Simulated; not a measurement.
# NZr, PBE: a self-consistent calculation at fixed positions

Program: an electronic-structure code (development build), plane waves with its own PAW datasets. The cell matches entry 1011361 of the Crystallography Open Database, at 1.010 times its volume per atom.

## Input

Lengths are in Å, energies in eV and positions fractional. Keys for the starting density, mixing and convergence are left out.

```yaml
crystal:
  lattice:
    - [0.0, 2.322719, 2.322719]
    - [2.322719, 0.0, 2.322719]
    - [2.322719, 2.322719, 0.0]
  atoms:
    - { symbol: "N", position: [0.0, 0.0, 0.0] }
    - { symbol: Zr, position: [0.5, 0.5, 0.5] }
kpoints:
  mp_grid: { grid: [7, 7, 7], shift: [0.0, 0.0, 0.0] }
magnetization:
  spin_polarized: false
scf:
  occupations: { method: gaussian, width: 0.2224 }
  lower_state_search: "off"
hamiltonian:
  pseudopotentials: { kind: paw }
  xc: pbe
basis:
  ecutwfc: 420
```

## Result

- Free energy: -4571.2850 eV per cell, -2285.6425 eV per atom (its zero depends on the PAW datasets)
- Energy extrapolated to zero smearing: -4571.2749 eV per cell
- Valence electrons: 17
- k-points at the start of the run: 20
- Spin: not polarised

Electrons near each atom are the smooth valence density's integral over a sphere (radii in Å: N 1.02, Zr 1.40). The spheres may overlap, only waves up to 11 Å⁻¹ are summed, and the values aren't ionic charges.

| Atom | Electrons |
|---|---|
| N 1 | 4.92 |
| Zr 2 | 10.25 |

Long-wave Fourier components of the smooth valence density, as its integral over the cell times exp(-iG·r), in electrons:

| h k l | d, Å | Re | Im |
|---|---|---|---|
| 0 0 1 | 2.682 | -2.03 | 0.00 |
| 0 1 0 | 2.682 | -2.03 | 0.00 |
| 1 0 0 | 2.682 | -2.03 | 0.00 |
| 1 1 1 | 2.682 | -2.03 | 0.00 |
| 0 1 1 | 2.323 | 6.79 | 0.00 |
| 1 0 1 | 2.323 | 6.79 | 0.00 |
| 1 1 0 | 2.323 | 6.79 | 0.00 |
| 1 2 1 | 1.642 | 3.24 | 0.00 |
| 2 1 1 | 1.642 | 3.24 | 0.00 |
| 0 1 -1 | 1.642 | 3.24 | 0.00 |
| 1 0 -1 | 1.642 | 3.24 | 0.00 |
| 1 1 2 | 1.642 | 3.24 | 0.00 |
| 1 -1 0 | 1.642 | 3.24 | 0.00 |
| 0 1 2 | 1.401 | -0.27 | 0.00 |

This state isn't known to be the ground state.
